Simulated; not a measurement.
# Ba2W2I2, r2SCAN50: a self-consistent calculation at fixed positions

Program: an electronic-structure code (development build), plane waves with its own PAW datasets. The cell is a known structure type with other elements put in, at an estimated volume. It was generated, and needn't be a real material.

## Input

Lengths are in Å, energies in eV and positions fractional. Keys for the starting density, mixing and convergence are left out.

```yaml
crystal:
  lattice:
    - [5.00684353, 0.0, 0.0]
    - [0.0, 5.00684353, 0.0]
    - [0.0, 0.0, 8.1584172]
  atoms:
    - { symbol: Ba, position: [0.0, 0.5, 0.19], spin: 0.0 }
    - { symbol: Ba, position: [0.5, 0.0, 0.81], spin: 0.0 }
    - { symbol: W, position: [0.0, 0.0, 0.0], spin: 1.0 }
    - { symbol: W, position: [0.5, 0.5, 0.0], spin: -1.0 }
    - { symbol: I, position: [0.0, 0.5, 0.68], spin: 0.0 }
    - { symbol: I, position: [0.5, 0.0, 0.32], spin: 0.0 }
kpoints:
  mp_grid: { grid: [4, 4, 3], shift: [0, 0, 0] }
magnetization:
  spin_polarized: true
scf:
  occupations: { method: fermi_dirac }
hamiltonian:
  pseudopotentials: { kind: paw }
  xc: r2scan50
basis:
  ecutwfc: 500
```

## Result

- Free energy: -47758.6278 eV per cell, -7959.7713 eV per atom (its zero depends on the PAW datasets)
- Energy extrapolated to zero smearing: -47758.6265 eV per cell
- Valence electrons: 82
- k-points at the start of the run: 12
- Spin: collinear
- Total spin moment of the cell: about 0.0 μB

Electrons near each atom are the smooth valence density's integral over a sphere (radii in Å: Ba 1.40, W 1.40, I 1.40). The spheres may overlap, only waves up to 11 Å⁻¹ are summed, and the values aren't ionic charges. The spin moments are the program's own, from other spheres that don't overlap.

| Atom | Electrons | Spin moment, μB |
|---|---|---|
| Ba 1 | 7.55 | 0.00 |
| Ba 2 | 7.55 | 0.00 |
| W 3 | 12.32 | 3.15 |
| W 4 | 12.32 | -3.15 |
| I 5 | 15.11 | 0.00 |
| I 6 | 15.11 | 0.00 |

Long-wave Fourier components of the smooth valence density, as its integral over the cell times exp(-iG·r), in electrons:

| h k l | d, Å | Re | Im |
|---|---|---|---|
| 0 0 1 | 8.158 | 18.3 | 0.00 |
| 0 1 1 | 4.267 | 0.00 | -13.0 |
| 0 1 -1 | 4.267 | 0.00 | 13.0 |
| 1 0 1 | 4.267 | 0.00 | 13.0 |
| 1 0 -1 | 4.267 | 0.00 | -13.0 |
| 0 0 2 | 4.079 | -3.97 | 0.00 |
| 1 1 0 | 3.540 | -14.7 | 0.00 |
| 1 -1 0 | 3.540 | -14.7 | 0.00 |
| 1 1 1 | 3.248 | 22.3 | 0.00 |
| 1 1 -1 | 3.248 | 22.3 | 0.00 |
| 1 -1 1 | 3.248 | 22.3 | 0.00 |
| 1 -1 -1 | 3.248 | 22.3 | 0.00 |
| 0 1 2 | 3.163 | 0.00 | 21.5 |
| 0 1 -2 | 3.163 | 0.00 | -21.5 |

This state isn't known to be the ground state.
